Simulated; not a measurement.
# S6Pr4, PBE: a self-consistent calculation at fixed positions

Program: an electronic-structure code (development build), plane waves with its own PAW datasets. The cell is a known structure type with other elements put in, then strained and with its atoms displaced. It was generated, and needn't be a real material.

## Input

Lengths are in Å, energies in eV and positions fractional. Keys for the starting density, mixing and convergence are left out.

```yaml
crystal:
  lattice:
    - [3.466214, -6.375372, -0.084065]
    - [0.029386, 4.017311, -5.780536]
    - [4.420773, 6.356276, 0.032868]
  atoms:
    - { symbol: S, position: [0.546968, 0.750198, 0.748958] }
    - { symbol: S, position: [0.258737, 0.045362, 0.750151] }
    - { symbol: S, position: [0.952089, 0.455542, 0.753725] }
    - { symbol: S, position: [0.462177, 0.267361, 0.247713] }
    - { symbol: S, position: [0.740143, 0.949148, 0.245103] }
    - { symbol: S, position: [0.053078, 0.5634, 0.245325] }
    - { symbol: Pr, position: [0.369882, 0.647993, 0.057997] }
    - { symbol: Pr, position: [0.134537, 0.849521, 0.433973] }
    - { symbol: Pr, position: [0.657264, 0.350212, 0.954714] }
    - { symbol: Pr, position: [0.848214, 0.161725, 0.552026] }
kpoints:
  mp_grid: { grid: [3, 3, 3], shift: [0.0, 0.5, 0.0] }
magnetization:
  spin_polarized: false
scf:
  occupations: { method: fermi_dirac }
  lower_state_search: "off"
hamiltonian:
  pseudopotentials: { kind: paw }
  xc: pbe
basis:
  ecutwfc: 420
```

## Result

- Free energy: -33168.0033 eV per cell, -3316.8003 eV per atom (its zero depends on the PAW datasets)
- Energy extrapolated to zero smearing: -33166.9931 eV per cell
- Valence electrons: 88
- k-points at the start of the run: 14
- Spin: not polarised

Electrons near each atom are the smooth valence density's integral over a sphere (radii in Å: S 1.32, Pr 1.40). The spheres may overlap, only waves up to 11 Å⁻¹ are summed, and the values aren't ionic charges.

| Atom | Electrons |
|---|---|
| S 1 | 5.34 |
| S 2 | 5.31 |
| S 3 | 5.36 |
| S 4 | 5.40 |
| S 5 | 5.38 |
| S 6 | 5.36 |
| Pr 7 | 10.38 |
| Pr 8 | 10.34 |
| Pr 9 | 10.35 |
| Pr 10 | 10.33 |

Long-wave Fourier components of the smooth valence density, as its integral over the cell times exp(-iG·r), in electrons:

| h k l | d, Å | Re | Im |
|---|---|---|---|
| 0 0 1 | 6.561 | 0.83 | -1.60 |
| 1 0 0 | 6.065 | -0.69 | 1.86 |
| 1 -1 -1 | 5.884 | 1.20 | 1.55 |
| 0 1 0 | 5.819 | -1.17 | 0.31 |
| 1 0 -1 | 5.263 | -15.8 | 0.20 |
| 0 1 1 | 5.262 | -13.4 | 0.55 |
| 1 -1 0 | 5.225 | -14.8 | -0.43 |
| 1 0 1 | 3.930 | -22.1 | 0.52 |
| 1 -1 -2 | 3.846 | -21.4 | 0.49 |
| 0 1 -1 | 3.796 | -21.2 | 0.07 |
| 2 -1 -1 | 3.627 | 18.3 | -0.46 |
| 1 1 0 | 3.608 | 18.4 | -0.34 |
| 1 -2 -1 | 3.519 | 16.6 | 0.19 |
| 0 1 2 | 3.349 | -1.42 | -0.72 |

This state isn't known to be the ground state.
